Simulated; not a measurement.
# Y2Se5Ag2Ba2, r2SCAN: a self-consistent calculation at fixed positions

Program: an electronic-structure code (development build), plane waves with its own PAW datasets. The cell is a crystal's, with a point defect. It was generated, and needn't be a real material.

## Input

Lengths are in Å, energies in eV and positions fractional. Keys for the starting density, mixing and convergence are left out.

```yaml
crystal:
  lattice:
    - [4.228649, -0.001717, -0.030452]
    - [2.117167, -7.060288, 0.056495]
    - [0.076406, 0.108742, -10.451911]
  atoms:
    - { symbol: "Y", position: [0.014695, 0.99252, 0.994958] }
    - { symbol: "Y", position: [0.989538, 0.999871, 0.512752] }
    - { symbol: Se, position: [0.622358, 0.719961, 0.944369] }
    - { symbol: Se, position: [0.378025, 0.264244, 0.055201] }
    - { symbol: Se, position: [0.642983, 0.728976, 0.543114] }
    - { symbol: Ag, position: [0.551841, 0.928509, 0.754886] }
    - { symbol: Ag, position: [0.470352, 0.070319, 0.247305] }
    - { symbol: Se, position: [0.058262, 0.84953, 0.243986] }
    - { symbol: Se, position: [0.895497, 0.169957, 0.745616] }
    - { symbol: Ba, position: [0.260375, 0.493797, 0.740497] }
    - { symbol: Ba, position: [0.747255, 0.495832, 0.26172] }
kpoints:
  mp_grid: { grid: [5, 3, 2], shift: [0.0, 0.0, 0.0] }
magnetization:
  spin_polarized: false
scf:
  occupations: { method: fermi_dirac }
  lower_state_search: "off"
hamiltonian:
  pseudopotentials: { kind: paw }
  xc: r2scan
basis:
  ecutwfc: 500
```

## Result

- Free energy: -62263.9654 eV per cell, -5660.3605 eV per atom (its zero depends on the PAW datasets)
- Energy extrapolated to zero smearing: -62263.9505 eV per cell
- Valence electrons: 160
- k-points at the start of the run: 16
- Spin: not polarised

Electrons near each atom are the smooth valence density's integral over a sphere (radii in Å: Y 1.40, Se 1.40, Ag 1.40, Ba 1.40). The spheres may overlap, only waves up to 11 Å⁻¹ are summed, and the values aren't ionic charges.

| Atom | Electrons |
|---|---|
| Y 1 | 8.77 |
| Y 2 | 8.76 |
| Se 3 | 15.17 |
| Se 4 | 15.18 |
| Se 5 | 15.16 |
| Ag 6 | 18.22 |
| Ag 7 | 18.18 |
| Se 8 | 15.20 |
| Se 9 | 15.26 |
| Ba 10 | 7.36 |
| Ba 11 | 7.33 |

Long-wave Fourier components of the smooth valence density, as its integral over the cell times exp(-iG·r), in electrons:

| h k l | d, Å | Re | Im |
|---|---|---|---|
| 0 0 1 | 10.449 | 14.0 | 5.21 |
| 0 1 0 | 7.058 | 44.1 | 13.5 |
| 0 1 -1 | 5.906 | 3.66 | -10.9 |
| 0 1 1 | 5.794 | -3.99 | -14.2 |
| 0 0 2 | 5.225 | -24.1 | -9.01 |
| 0 1 -2 | 4.241 | -10.4 | 13.6 |
| 0 1 2 | 4.159 | -31.0 | 11.0 |
| 1 1 0 | 4.052 | -17.0 | -5.89 |
| 1 0 0 | 4.049 | -20.2 | 15.0 |
| 1 0 1 | 3.801 | -28.2 | -13.6 |
| 1 1 1 | 3.788 | 11.1 | 7.03 |
| 1 1 -1 | 3.768 | -22.9 | 8.31 |
| 1 0 -1 | 3.751 | 8.71 | -7.88 |
| 0 2 0 | 3.529 | -6.54 | -2.96 |

This state isn't known to be the ground state.
